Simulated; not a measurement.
# SiSc, a composed functional: a self-consistent calculation at fixed positions

Program: an electronic-structure code (development build), plane waves with its own PAW datasets. The cell is a known structure type with other elements put in, then strained and with its atoms displaced. It was generated, and needn't be a real material.

## Input

Lengths are in Å, energies in eV and positions fractional. Keys for the starting density, mixing and convergence are left out.

```yaml
crystal:
  lattice:
    - [3.452488, -0.001743, 0.01879]
    - [-0.001743, 3.327458, -0.020553]
    - [0.01879, -0.020553, 3.523351]
  atoms:
    - { symbol: Si, position: [0.561858, 0.518045, 0.407645] }
    - { symbol: Sc, position: [0.012185, 0.041095, 0.982283] }
kpoints:
  mp_grid: { grid: [4, 4, 3], shift: [0, 0, 0] }
magnetization:
  spin_polarized: false
scf:
  occupations: { method: fermi_dirac }
hamiltonian:
  pseudopotentials: { kind: paw }
  xc: { exchange: pbesol, correlation: pbesol, exx: { coeff: 0.439 } }
basis:
  ecutwfc: 420
```

## Result

The hybrid ran on the mesh above. Its free energy and density were then corrected to a 5×5×5 mesh, by adding the change that a PBEsol run showed between the two meshes.

- Free energy: -2754.7546 eV per cell, -1377.3773 eV per atom (its zero depends on the PAW datasets)
- Valence electrons: 15
- k-points at the start of the run: 26
- Spin: not polarised

Electrons near each atom are the smooth valence density's integral over a sphere (radii in Å: Si 1.40, Sc 1.40). The spheres may overlap, only waves up to 11 Å⁻¹ are summed, and the values aren't ionic charges.

| Atom | Electrons |
|---|---|
| Si 1 | 3.18 |
| Sc 2 | 9.40 |

Long-wave Fourier components of the smooth valence density, as its integral over the cell times exp(-iG·r), in electrons:

| h k l | d, Å | Re | Im |
|---|---|---|---|
| 0 0 1 | 3.523 | 5.70 | -0.17 |
| 1 0 0 | 3.452 | 5.51 | 0.10 |
| 0 1 0 | 3.327 | 5.08 | -1.58 |
| 1 0 1 | 2.479 | 5.62 | 0.27 |
| 1 0 -1 | 2.453 | 5.23 | -1.29 |
| 0 1 -1 | 2.434 | 5.05 | -2.11 |
| 0 1 1 | 2.405 | 5.26 | -0.55 |
| 1 -1 0 | 2.397 | 5.23 | 0.78 |
| 1 1 0 | 2.395 | 5.00 | -1.81 |
| 1 -1 1 | 1.997 | 3.91 | 1.18 |
| 1 1 -1 | 1.982 | 3.65 | -1.82 |
| 1 1 1 | 1.979 | 3.97 | -0.87 |
| 1 -1 -1 | 1.967 | 4.08 | 0.18 |
| 0 0 2 | 1.762 | 3.20 | 0.61 |

This state isn't known to be the ground state.
